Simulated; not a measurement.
# Au3I, HSE06 with spin-orbit coupling: a self-consistent calculation at fixed positions

Program: an electronic-structure code (development build), plane waves with its own PAW datasets. The cell is a known structure type with other elements put in, then strained and with its atoms displaced. It was generated, and needn't be a real material.

## Input

Lengths are in Å, energies in eV and positions fractional. Keys for the starting density, mixing and convergence are left out.

```yaml
crystal:
  lattice:
    - [-0.081427, 3.646041, 3.66729]
    - [3.494931, -0.039448, 3.62531]
    - [3.499042, 3.608172, -0.043558]
  atoms:
    - { symbol: Au, position: [0.279278, 0.247597, 0.253256] }
    - { symbol: Au, position: [0.752887, 0.755921, 0.772979] }
    - { symbol: I, position: [0.928331, 0.004459, 0.029546] }
    - { symbol: Au, position: [0.523292, 0.53252, 0.50585] }
kpoints:
  mp_grid: { grid: [3, 3, 3], shift: [0, 0, 0] }
magnetization:
  noncollinear: true
  spin_orbit: true
scf:
  occupations: { method: cold, width: 0.1209 }
hamiltonian:
  pseudopotentials: { kind: paw_fr }
  xc: hse06
basis:
  ecutwfc: 420
```

## Result

The hybrid ran on the mesh above. Its free energy and density were then corrected to a 4×4×4 mesh, by adding the change that a PBE run showed between the two meshes.

- Free energy: -47009.8776 eV per cell, -11752.4694 eV per atom (its zero depends on the PAW datasets)
- Valence electrons: 74
- k-points at the start of the run: 14
- Spin: spinor wavefunctions, with every site's spin moment under 0.01 μB

Electrons near each atom are the smooth valence density's integral over a sphere (radii in Å: Au 1.40, I 1.40). The spheres may overlap, only waves up to 11 Å⁻¹ are summed, and the values aren't ionic charges.

| Atom | Electrons |
|---|---|
| Au 1 | 17.65 |
| Au 2 | 17.65 |
| I 3 | 14.98 |
| Au 4 | 17.64 |

Long-wave Fourier components of the smooth valence density, as its integral over the cell times exp(-iG·r), in electrons:

| h k l | d, Å | Re | Im |
|---|---|---|---|
| 1 0 0 | 4.239 | -5.61 | 7.90 |
| 0 0 1 | 4.179 | -0.47 | -1.92 |
| 0 1 0 | 4.173 | -1.00 | 2.62 |
| 1 1 1 | 4.111 | -1.47 | 8.42 |
| 1 1 0 | 3.667 | -3.58 | 3.13 |
| 1 0 1 | 3.646 | -2.09 | 5.53 |
| 0 1 1 | 3.536 | -2.32 | -3.13 |
| 0 1 -1 | 2.587 | 38.7 | 1.12 |
| 2 1 1 | 2.585 | 34.7 | -5.52 |
| 1 0 -1 | 2.576 | 36.9 | 3.66 |
| 1 -1 0 | 2.566 | 37.5 | 2.75 |
| 1 2 1 | 2.516 | 35.6 | -7.73 |
| 1 1 2 | 2.512 | 36.2 | -8.95 |
| 2 1 0 | 2.222 | -0.27 | 9.17 |

This state isn't known to be the ground state.
